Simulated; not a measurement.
# Y2, PBE: a self-consistent calculation at fixed positions

Program: an electronic-structure code (development build), plane waves with its own PAW datasets. The cell matches entry 1539818 of the Crystallography Open Database, at 1.038 times its volume per atom.

## Input

Lengths are in Å, energies in eV and positions fractional. Keys for the starting density, mixing and convergence are left out.

```yaml
crystal:
  lattice:
    - [1.848313, 3.201371, 0.0]
    - [-1.848313, 3.201371, 0.0]
    - [0.0, 0.0, 5.818428]
  atoms:
    - { symbol: "Y", position: [0.3333, 0.3334, 0.25] }
    - { symbol: "Y", position: [0.6666, 0.6667, 0.75] }
kpoints:
  mp_grid: { grid: [6, 6, 3], shift: [0.0, 0.0, 0.0] }
magnetization:
  spin_polarized: false
scf:
  occupations: { method: fermi_dirac }
  lower_state_search: "off"
hamiltonian:
  pseudopotentials: { kind: paw }
  xc: pbe
basis:
  ecutwfc: 420
```

## Result

- Free energy: -7697.3855 eV per cell, -3848.6927 eV per atom (its zero depends on the PAW datasets)
- Energy extrapolated to zero smearing: -7697.3234 eV per cell
- Valence electrons: 22
- k-points at the start of the run: 26
- Spin: not polarised

Electrons near each atom are the smooth valence density's integral over a sphere (radii in Å: Y 1.40). The spheres may overlap, only waves up to 11 Å⁻¹ are summed, and the values aren't ionic charges.

| Atom | Electrons |
|---|---|
| Y 1 | 8.81 |
| Y 2 | 8.81 |

Long-wave Fourier components of the smooth valence density, as its integral over the cell times exp(-iG·r), in electrons:

| h k l | d, Å | Re | Im |
|---|---|---|---|
| 0 1 0 | 3.201 | -5.56 | 0.00 |
| 1 0 0 | 3.201 | -5.56 | 0.00 |
| 1 1 0 | 3.201 | -5.56 | 0.00 |
| 0 0 2 | 2.909 | -9.97 | 0.00 |
| 0 1 1 | 2.805 | -8.28 | 0.00 |
| 0 1 -1 | 2.805 | 8.28 | 0.00 |
| 1 0 1 | 2.805 | -8.28 | 0.00 |
| 1 0 -1 | 2.805 | 8.28 | 0.00 |
| 1 1 1 | 2.805 | 8.28 | 0.00 |
| 1 1 -1 | 2.805 | -8.28 | 0.00 |
| 0 1 2 | 2.153 | 3.39 | 0.00 |
| 0 1 -2 | 2.153 | 3.39 | 0.00 |
| 1 0 2 | 2.153 | 3.39 | 0.00 |
| 1 0 -2 | 2.153 | 3.39 | 0.00 |

This state isn't known to be the ground state.
